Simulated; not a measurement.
# Sn8O16, r2SCAN +U: a self-consistent calculation at fixed positions

Program: an electronic-structure code (development build), plane waves with its own PAW datasets. The cell is a crystal's, with a point defect. It was generated, and needn't be a real material.

## Input

Lengths are in Å, energies in eV and positions fractional. Keys for the starting density, mixing and convergence are left out.

```yaml
crystal:
  lattice:
    - [4.80705028, 4.80705028, 0.0]
    - [-4.80705028, 4.80705028, 0.0]
    - [0.0, 0.0, 6.34530636]
  atoms:
    - { symbol: Sn, position: [0.0, 0.010293629, 0.013129629] }
    - { symbol: Sn, position: [0.0, 0.010293629, 0.486870371] }
    - { symbol: Sn, position: [0.5, 0.5, 0.0] }
    - { symbol: Sn, position: [0.5, 0.5, 0.5] }
    - { symbol: Sn, position: [0.5, 0.0, 0.25] }
    - { symbol: Sn, position: [0.5, 0.0, 0.75] }
    - { symbol: Sn, position: [0.0, 0.5, 0.25] }
    - { symbol: Sn, position: [0.0, 0.483995548, 0.75] }
    - { symbol: O, position: [0.304, 0.0, 0.0] }
    - { symbol: O, position: [0.304, 0.0, 0.5] }
    - { symbol: O, position: [0.804, 0.5, 0.0] }
    - { symbol: O, position: [0.804, 0.5, 0.5] }
    - { symbol: O, position: [0.696, 0.0, 0.0] }
    - { symbol: O, position: [0.696, 0.0, 0.5] }
    - { symbol: O, position: [0.196, 0.5, 0.0] }
    - { symbol: O, position: [0.196, 0.5, 0.5] }
    - { symbol: O, position: [0.5, 0.696, 0.25] }
    - { symbol: O, position: [0.5, 0.696, 0.75] }
    - { symbol: O, position: [0.0, 0.196, 0.25] }
    - { symbol: O, position: [0.0, 0.196, 0.75] }
    - { symbol: O, position: [0.5, 0.304, 0.25] }
    - { symbol: O, position: [0.5, 0.304, 0.75] }
    - { symbol: O, position: [0.0, 0.804, 0.25] }
    - { symbol: O, position: [0.0, 0.804, 0.75], spin: 1.0 }
kpoints:
  mp_grid: { grid: [3, 3, 3], shift: [0.5, 0.5, 0.0] }
magnetization:
  spin_polarized: true
scf:
  occupations: { method: gaussian, width: 0.0863 }
hamiltonian:
  pseudopotentials: { kind: paw }
  xc: r2scan
  hubbard:
    projectors: all-electron-ortho-atomic
    sites: [{ species: O, l: p, u_eff: 5.72 }]
basis:
  ecutwfc: 500
total_charge: 1
```

## Result

- Free energy: -57385.3266 eV per cell, -2391.0553 eV per atom (its zero depends on the PAW datasets)
- Energy extrapolated to zero smearing: -57385.3266 eV per cell
- Valence electrons: 207
- k-points at the start of the run: 8
- Spin: collinear

Electrons near each atom are the smooth valence density's integral over a sphere (radii in Å: Sn 1.40, O 0.95). The spheres may overlap, only waves up to 11 Å⁻¹ are summed, and the values aren't ionic charges. The spin moments are the program's own, from other spheres that don't overlap.

| Atom | Electrons | Spin moment, μB |
|---|---|---|
| Sn 1 | 12.53 | 0.00 |
| Sn 2 | 12.53 | 0.00 |
| Sn 3 | 12.48 | 0.00 |
| Sn 4 | 12.48 | 0.00 |
| Sn 5 | 12.47 | 0.00 |
| Sn 6 | 12.48 | 0.00 |
| Sn 7 | 12.47 | 0.00 |
| Sn 8 | 12.53 | 0.00 |
| O 9 | 5.85 | 0.01 |
| O 10 | 5.85 | 0.01 |
| O 11 | 5.85 | 0.00 |
| O 12 | 5.85 | 0.00 |
| O 13 | 5.85 | 0.01 |
| O 14 | 5.85 | 0.01 |
| O 15 | 5.85 | 0.00 |
| O 16 | 5.85 | 0.00 |
| O 17 | 5.85 | 0.00 |
| O 18 | 5.86 | 0.00 |
| O 19 | 5.94 | 0.00 |
| O 20 | 5.88 | 0.00 |
| O 21 | 5.85 | 0.00 |
| O 22 | 5.86 | 0.00 |
| O 23 | 5.86 | 0.00 |
| O 24 | 5.52 | 0.87 |

Long-wave Fourier components of the smooth valence density, as its integral over the cell times exp(-iG·r), in electrons:

| h k l | d, Å | Re | Im |
|---|---|---|---|
| 0 1 0 | 6.798 | -0.13 | -2.93 |
| 1 0 0 | 6.798 | -0.33 | 0.00 |
| 0 0 1 | 6.345 | 0.00 | -2.19 |
| 1 1 0 | 4.807 | -0.09 | -2.65 |
| 1 -1 0 | 4.807 | -0.09 | 2.65 |
| 0 1 1 | 4.639 | 1.28 | -1.77 |
| 0 1 -1 | 4.639 | -1.28 | 1.77 |
| 1 0 1 | 4.639 | 0.00 | -2.00 |
| 1 0 -1 | 4.639 | 0.00 | 2.00 |
| 1 1 1 | 3.832 | 1.14 | -1.61 |
| 1 1 -1 | 3.832 | -1.14 | 1.61 |
| 1 -1 1 | 3.832 | -1.14 | -1.61 |
| 1 -1 -1 | 3.832 | 1.14 | 1.61 |
| 0 2 0 | 3.399 | 78.3 | -0.74 |

This state isn't known to be the ground state.
